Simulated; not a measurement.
# NbGa3, a composed functional: a self-consistent calculation at fixed positions

Program: an electronic-structure code (development build), plane waves with its own PAW datasets. The cell is a known structure type with other elements put in, at an estimated volume. It was generated, and needn't be a real material.

## Input

Lengths are in Å, energies in eV and positions fractional. Keys for the starting density, mixing and convergence are left out.

```yaml
crystal:
  lattice:
    - [4.029803, 0.0, 0.0]
    - [0.0, 4.029803, 0.0]
    - [0.0, 0.0, 4.029803]
  atoms:
    - { symbol: Nb, position: [0.0, 0.0, 0.0] }
    - { symbol: Ga, position: [0.0, 0.5, 0.5] }
    - { symbol: Ga, position: [0.5, 0.0, 0.5] }
    - { symbol: Ga, position: [0.5, 0.5, 0.0] }
kpoints:
  mp_grid: { grid: [3, 3, 3], shift: [0, 0, 0] }
magnetization:
  spin_polarized: false
scf:
  occupations: { method: fermi_dirac }
hamiltonian:
  pseudopotentials: { kind: paw }
  xc:
    exchange: pbe
    correlation: pbe
    exx: { coeff: 0.134, omega: 0.208 }
basis:
  ecutwfc: 420
```

## Result

The hybrid ran on the mesh above. Its free energy and density were then corrected to a 5×5×5 mesh, by adding the change that a PBE run showed between the two meshes.

- Free energy: -15903.4708 eV per cell, -3975.8677 eV per atom (its zero depends on the PAW datasets)
- Valence electrons: 52
- k-points at the start of the run: 4
- Spin: not polarised

Electrons near each atom are the smooth valence density's integral over a sphere (radii in Å: Nb 1.40, Ga 1.40). The spheres may overlap, only waves up to 11 Å⁻¹ are summed, and the values aren't ionic charges.

| Atom | Electrons |
|---|---|
| Nb 1 | 11.23 |
| Ga 2 | 12.05 |
| Ga 3 | 12.05 |
| Ga 4 | 12.05 |

Long-wave Fourier components of the smooth valence density, as the integral over the cell of the density times exp(-iG·r), in electrons:

| h k l | d, Å | Re | Im |
|---|---|---|---|
| 0 0 1 | 4.030 | -1.56 | 0.00 |
| 0 1 0 | 4.030 | -1.56 | 0.00 |
| 1 0 0 | 4.030 | -1.56 | 0.00 |
| 0 1 1 | 2.849 | -2.49 | 0.00 |
| 0 1 -1 | 2.849 | -2.49 | 0.00 |
| 1 0 1 | 2.849 | -2.49 | 0.00 |
| 1 0 -1 | 2.849 | -2.49 | 0.00 |
| 1 1 0 | 2.849 | -2.49 | 0.00 |
| 1 -1 0 | 2.849 | -2.49 | 0.00 |
| 1 1 1 | 2.327 | 28.0 | 0.00 |
| 1 1 -1 | 2.327 | 28.0 | 0.00 |
| 1 -1 1 | 2.327 | 28.0 | 0.00 |
| 1 -1 -1 | 2.327 | 28.0 | 0.00 |
| 0 0 2 | 2.015 | 24.6 | 0.00 |

This state isn't known to be the ground state.
